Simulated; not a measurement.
# S4As4Nd4, r2SCAN: a self-consistent calculation at fixed positions

Program: an electronic-structure code (development build), plane waves with its own PAW datasets. The cell is a known structure type with other elements put in, then strained and with its atoms displaced. It was generated, and needn't be a real material.

## Input

Lengths are in Å, energies in eV and positions fractional. Keys for the starting density, mixing and convergence are left out.

```yaml
crystal:
  lattice:
    - [4.051379, 0.0009, 0.079401]
    - [0.0009, 4.075065, 0.013875]
    - [0.347152, 0.060657, 17.731965]
  atoms:
    - { symbol: S, position: [0.266738, 0.746328, 0.197524] }
    - { symbol: S, position: [0.28876, 0.770922, 0.697676] }
    - { symbol: S, position: [0.677725, 0.194215, 0.825589] }
    - { symbol: S, position: [0.760554, 0.264012, 0.310283] }
    - { symbol: As, position: [0.263908, 0.181507, 0.984744] }
    - { symbol: As, position: [0.210016, 0.219833, 0.504588] }
    - { symbol: As, position: [0.731718, 0.694972, 0.000475] }
    - { symbol: As, position: [0.764259, 0.743079, 0.505251] }
    - { symbol: Nd, position: [0.247611, 0.74354, 0.384309] }
    - { symbol: Nd, position: [0.213268, 0.72283, 0.861336] }
    - { symbol: Nd, position: [0.763018, 0.228281, 0.648647] }
    - { symbol: Nd, position: [0.716601, 0.261527, 0.141472] }
kpoints:
  mp_grid: { grid: [5, 5, 1], shift: [0.5, 0.0, 0.5] }
magnetization:
  spin_polarized: false
scf:
  occupations: { method: fermi_dirac, width: 0.0195 }
  lower_state_search: standard
hamiltonian:
  pseudopotentials: { kind: paw }
  xc: r2scan
basis:
  ecutwfc: 500
```

## Result

- Free energy: -52468.9856 eV per cell, -4372.4155 eV per atom (its zero depends on the PAW datasets)
- Energy extrapolated to zero smearing: -52468.9211 eV per cell
- Valence electrons: 140
- k-points at the start of the run: 13
- Spin: not polarised

Electrons near each atom are the smooth valence density's integral over a sphere (radii in Å: S 1.32, As 1.40, Nd 1.40). The spheres may overlap, only waves up to 11 Å⁻¹ are summed, and the values aren't ionic charges.

| Atom | Electrons |
|---|---|
| S 1 | 5.26 |
| S 2 | 5.35 |
| S 3 | 5.35 |
| S 4 | 5.22 |
| As 5 | 13.92 |
| As 6 | 14.04 |
| As 7 | 13.91 |
| As 8 | 14.04 |
| Nd 9 | 11.42 |
| Nd 10 | 11.48 |
| Nd 11 | 11.40 |
| Nd 12 | 11.35 |

Long-wave Fourier components of the smooth valence density, as its integral over the cell times exp(-iG·r), in electrons:

| h k l | d, Å | Re | Im |
|---|---|---|---|
| 0 0 1 | 17.721 | -0.46 | 3.78 |
| 0 0 2 | 8.861 | 33.6 | 2.98 |
| 0 0 3 | 5.907 | -3.47 | 2.67 |
| 0 0 4 | 4.430 | 14.4 | 9.44 |
| 0 1 0 | 4.075 | 2.81 | 0.88 |
| 1 0 0 | 4.049 | -0.20 | -0.04 |
| 1 0 1 | 3.981 | -5.55 | 2.24 |
| 0 1 1 | 3.977 | -1.98 | 1.91 |
| 0 1 -1 | 3.966 | -2.14 | -4.43 |
| 1 0 -1 | 3.914 | -9.22 | -0.13 |
| 1 0 2 | 3.739 | 27.7 | 0.19 |
| 0 1 2 | 3.712 | -18.3 | 2.53 |
| 0 1 -2 | 3.693 | 21.4 | 4.08 |
| 1 0 -2 | 3.629 | -20.7 | -4.25 |

This state isn't known to be the ground state.
